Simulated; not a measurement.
# Ba2V2O6, r2SCAN: a self-consistent calculation at fixed positions

Program: an electronic-structure code (development build), plane waves with its own PAW datasets. The cell is a known structure type with other elements put in, at an estimated volume. It was generated, and needn't be a real material.

## Input

Lengths are in Å, energies in eV and positions fractional. Keys for the starting density, mixing and convergence are left out.

```yaml
crystal:
  lattice:
    - [3.94459136, 0.0, 0.0]
    - [0.0, 3.94459136, 0.0]
    - [0.0, 0.0, 7.92508046]
  atoms:
    - { symbol: Ba, position: [0.0, 0.0, 0.0], spin: 0.6 }
    - { symbol: Ba, position: [0.0, 0.0, 0.5], spin: 0.6 }
    - { symbol: V, position: [0.5, 0.5, 0.245], spin: 3.0 }
    - { symbol: V, position: [0.5, 0.5, 0.745], spin: 3.0 }
    - { symbol: O, position: [0.5, 0.5, 0.0095], spin: 0.6 }
    - { symbol: O, position: [0.5, 0.5, 0.5095], spin: 0.6 }
    - { symbol: O, position: [0.5, 0.0, 0.2585], spin: 0.6 }
    - { symbol: O, position: [0.5, 0.0, 0.7585], spin: 0.6 }
    - { symbol: O, position: [0.0, 0.5, 0.2585], spin: 0.6 }
    - { symbol: O, position: [0.0, 0.5, 0.7585], spin: 0.6 }
kpoints:
  mp_grid: { grid: [5, 5, 3], shift: [0.5, 0.5, 0.0] }
magnetization:
  spin_polarized: true
scf:
  occupations: { method: fermi_dirac, width: 0.0507 }
  lower_state_search: "off"
hamiltonian:
  pseudopotentials: { kind: paw }
  xc: r2scan
basis:
  ecutwfc: 500
```

## Result

- Free energy: -21188.4482 eV per cell, -2118.8448 eV per atom (its zero depends on the PAW datasets)
- Valence electrons: 82
- Spin: collinear
- Total spin moment of the cell: about 2.0 μB

Electrons near each atom are the smooth valence density's integral over a sphere (radii in Å: Ba 1.40, V 1.40, O 0.95). The spheres may overlap, only waves up to 11 Å⁻¹ are summed, and the values aren't ionic charges. The spin moments are the program's own, from other spheres that don't overlap.

| Atom | Electrons | Spin moment, μB |
|---|---|---|
| Ba 1 | 7.46 | 0.00 |
| Ba 2 | 7.46 | 0.00 |
| V 3 | 13.02 | 0.83 |
| V 4 | 13.02 | 0.83 |
| O 5 | 5.74 | -0.05 |
| O 6 | 5.74 | -0.05 |
| O 7 | 5.74 | -0.03 |
| O 8 | 5.74 | -0.03 |
| O 9 | 5.74 | -0.03 |
| O 10 | 5.74 | -0.03 |

Long-wave Fourier components of the smooth valence density, as the integral over the cell of the density times exp(-iG·r), in electrons:

| h k l | d, Å | Re | Im |
|---|---|---|---|
| 0 0 2 | 3.962 | -19.1 | -0.27 |
| 0 1 0 | 3.945 | -19.1 | 0.00 |
| 1 0 0 | 3.945 | -19.1 | 0.00 |
| 0 1 2 | 2.796 | 12.9 | 2.05 |
| 0 1 -2 | 2.796 | 12.9 | -2.05 |
| 1 0 2 | 2.796 | 12.9 | 2.05 |
| 1 0 -2 | 2.796 | 12.9 | -2.05 |
| 1 1 0 | 2.789 | 12.7 | 0.00 |
| 1 -1 0 | 2.789 | 12.7 | 0.00 |
| 1 1 2 | 2.281 | 11.8 | -3.25 |
| 1 1 -2 | 2.281 | 11.8 | 3.25 |
| 1 -1 2 | 2.281 | 11.8 | -3.25 |
| 1 -1 -2 | 2.281 | 11.8 | 3.25 |
| 0 0 4 | 1.981 | 30.4 | -2.60 |

This state isn't known to be the ground state.
